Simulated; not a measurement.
# MnNb, PBE: a self-consistent calculation at fixed positions

Program: an electronic-structure code (development build), plane waves with its own PAW datasets. The cell is a known structure type with other elements put in, then strained and with its atoms displaced. It was generated, and needn't be a real material.

## Input

Lengths are in Å, energies in eV and positions fractional. Keys for the starting density, mixing and convergence are left out.

```yaml
crystal:
  lattice:
    - [3.129212, -0.017788, -0.024638]
    - [-0.017788, 3.012783, 0.021718]
    - [-0.024638, 0.021718, 3.103282]
  atoms:
    - { symbol: Mn, position: [0.992424, 0.017649, 0.982414] }
    - { symbol: Nb, position: [0.537102, 0.498497, 0.517436] }
kpoints:
  mp_grid: { grid: [6, 6, 6], shift: [0.5, 0.5, 0.5] }
magnetization:
  spin_polarized: false
scf:
  occupations: { method: fermi_dirac }
  lower_state_search: "off"
hamiltonian:
  pseudopotentials: { kind: paw }
  xc: pbe
basis:
  ecutwfc: 420
```

## Result

- Free energy: -8451.2589 eV per cell, -4225.6294 eV per atom (its zero depends on the PAW datasets)
- Energy extrapolated to zero smearing: -8451.2387 eV per cell
- Valence electrons: 28
- k-points at the start of the run: 108
- Spin: not polarised

Electrons near each atom are the smooth valence density's integral over a sphere (radii in Å: Mn 1.40, Nb 1.40). The spheres may overlap, only waves up to 11 Å⁻¹ are summed, and the values aren't ionic charges.

| Atom | Electrons |
|---|---|
| Mn 1 | 14.93 |
| Nb 2 | 11.55 |

Long-wave Fourier components of the smooth valence density, as its integral over the cell times exp(-iG·r), in electrons:

| h k l | d, Å | Re | Im |
|---|---|---|---|
| 1 0 0 | 3.129 | 3.80 | 2.18 |
| 0 0 1 | 3.103 | 3.60 | 1.97 |
| 0 1 0 | 3.012 | 3.59 | -1.24 |
| 1 0 -1 | 2.221 | 12.7 | -1.07 |
| 1 0 1 | 2.186 | 12.1 | -0.16 |
| 1 -1 0 | 2.183 | 12.2 | 0.26 |
| 0 1 1 | 2.177 | 12.4 | -0.43 |
| 1 1 0 | 2.158 | 12.1 | -1.44 |
| 0 1 -1 | 2.146 | 11.9 | -1.26 |
| 1 -1 -1 | 1.803 | 3.64 | 0.71 |
| 1 1 -1 | 1.772 | 3.52 | -0.79 |
| 1 1 1 | 1.771 | 3.74 | 1.23 |
| 1 -1 1 | 1.768 | 3.53 | 2.68 |
| 2 0 0 | 1.564 | 7.29 | -0.41 |

This state isn't known to be the ground state.
